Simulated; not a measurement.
# ISr2N, PBE: a self-consistent calculation at fixed positions

Program: an electronic-structure code (development build), plane waves with its own PAW datasets. The cell is strained, with displaced atoms. It was generated, and needn't be a real material.

## Input

Lengths are in Å, energies in eV and positions fractional. Keys for the starting density, mixing and convergence are left out.

```yaml
crystal:
  lattice:
    - [3.997879, 0.028304, -0.110455]
    - [-1.974428, 3.549938, 0.097733]
    - [-0.228293, -2.281874, 8.105882]
  atoms:
    - { symbol: I, position: [0.995157, 0.030333, 0.979145] }
    - { symbol: Sr, position: [0.153917, 0.451421, 0.676379] }
    - { symbol: Sr, position: [0.73159, 0.581009, 0.326877] }
    - { symbol: "N", position: [0.501934, 0.996085, 0.513317] }
kpoints:
  mp_grid: { grid: [5, 5, 3], shift: [0.0, 0.0, 0.5] }
magnetization:
  spin_polarized: false
scf:
  occupations: { method: fermi_dirac }
  lower_state_search: "off"
hamiltonian:
  pseudopotentials: { kind: paw }
  xc: pbe
basis:
  ecutwfc: 420
```

## Result

- Free energy: -14989.4090 eV per cell, -3747.3522 eV per atom (its zero depends on the PAW datasets)
- Energy extrapolated to zero smearing: -14989.4089 eV per cell
- Valence electrons: 42
- k-points at the start of the run: 38
- Spin: not polarised

Electrons near each atom are the smooth valence density's integral over a sphere (radii in Å: I 1.40, Sr 1.40, N 1.02). The spheres may overlap, only waves up to 11 Å⁻¹ are summed, and the values aren't ionic charges.

| Atom | Electrons |
|---|---|
| I 1 | 15.17 |
| Sr 2 | 8.11 |
| Sr 3 | 8.04 |
| N 4 | 4.60 |

Long-wave Fourier components of the smooth valence density, as its integral over the cell times exp(-iG·r), in electrons:

| h k l | d, Å | Re | Im |
|---|---|---|---|
| 0 0 1 | 8.123 | 2.67 | 2.59 |
| 0 0 2 | 4.062 | 9.32 | 2.70 |
| 0 1 -1 | 3.514 | 7.58 | -4.12 |
| 1 -1 0 | 3.455 | 8.61 | 3.46 |
| 1 0 0 | 3.453 | 9.75 | 1.28 |
| 0 1 0 | 3.442 | 5.22 | -1.04 |
| 1 0 -1 | 3.401 | 5.40 | -4.61 |
| 1 -1 1 | 3.280 | 5.19 | -0.97 |
| 1 -1 -1 | 3.088 | 21.0 | 4.58 |
| 0 1 -2 | 3.044 | 20.9 | -4.47 |
| 1 0 1 | 2.993 | 20.1 | 3.68 |
| 0 1 1 | 2.910 | 13.3 | -1.17 |
| 1 0 -2 | 2.895 | 11.6 | -0.63 |
| 1 -1 2 | 2.748 | 10.5 | 7.45 |

This state isn't known to be the ground state.
